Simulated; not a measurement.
# RbAlF4, CAM-B3LYP: a self-consistent calculation at fixed positions

Program: an electronic-structure code (development build), plane waves with its own PAW datasets. The cell matches entry 1000453 of the Crystallography Open Database, at 1.001 times its volume per atom.

## Input

Lengths are in Å, energies in eV and positions fractional. Keys for the starting density, mixing and convergence are left out.

```yaml
crystal:
  lattice:
    - [3.65956, 0.0, 0.0]
    - [0.0, 3.65956, 0.0]
    - [0.0, 0.0, 6.307755]
  atoms:
    - { symbol: Rb, position: [0.5, 0.5, 0.5] }
    - { symbol: Al, position: [0.0, 0.0, 0.0] }
    - { symbol: F, position: [0.5, 0.0, 0.0] }
    - { symbol: F, position: [0.0, 0.5, 0.0] }
    - { symbol: F, position: [0.0, 0.0, 0.277] }
    - { symbol: F, position: [0.0, 0.0, 0.723] }
kpoints:
  mp_grid: { grid: [3, 3, 2], shift: [0, 0, 0] }
magnetization:
  spin_polarized: false
scf:
  occupations: { method: fermi_dirac }
hamiltonian:
  pseudopotentials: { kind: paw }
  xc: cam_b3lyp
basis:
  ecutwfc: 420
```

## Result

The hybrid ran on the mesh above. Its free energy and density were then corrected to a 5×5×3 mesh, by adding the change that a BLYP run showed between the two meshes.

- Free energy: -7075.1099 eV per cell, -1179.1850 eV per atom (its zero depends on the PAW datasets)
- Valence electrons: 40
- k-points at the start of the run: 6
- Spin: not polarised

Electrons near each atom are the smooth valence density's integral over a sphere (radii in Å: Rb 1.40, Al 1.40, F 0.96). The spheres may overlap, only waves up to 11 Å⁻¹ are summed, and the values aren't ionic charges.

| Atom | Electrons |
|---|---|
| Rb 1 | 7.44 |
| Al 2 | 4.77 |
| F 3 | 6.84 |
| F 4 | 6.84 |
| F 5 | 6.80 |
| F 6 | 6.80 |

Long-wave Fourier components of the smooth valence density, as its integral over the cell times exp(-iG·r), in electrons:

| h k l | d, Å | Re | Im |
|---|---|---|---|
| 0 0 1 | 6.308 | 5.74 | 0.00 |
| 0 1 0 | 3.660 | 7.70 | 0.00 |
| 1 0 0 | 3.660 | 7.70 | 0.00 |
| 0 1 1 | 3.165 | 2.98 | 0.00 |
| 0 1 -1 | 3.165 | 2.98 | 0.00 |
| 1 0 1 | 3.165 | 2.98 | 0.00 |
| 1 0 -1 | 3.165 | 2.98 | 0.00 |
| 0 0 2 | 3.154 | 5.43 | 0.00 |
| 1 1 0 | 2.588 | 3.55 | 0.00 |
| 1 -1 0 | 2.588 | 3.55 | 0.00 |
| 1 1 1 | 2.394 | -14.0 | 0.00 |
| 1 1 -1 | 2.394 | -14.0 | 0.00 |
| 1 -1 1 | 2.394 | -14.0 | 0.00 |
| 1 -1 -1 | 2.394 | -14.0 | 0.00 |

This state isn't known to be the ground state.
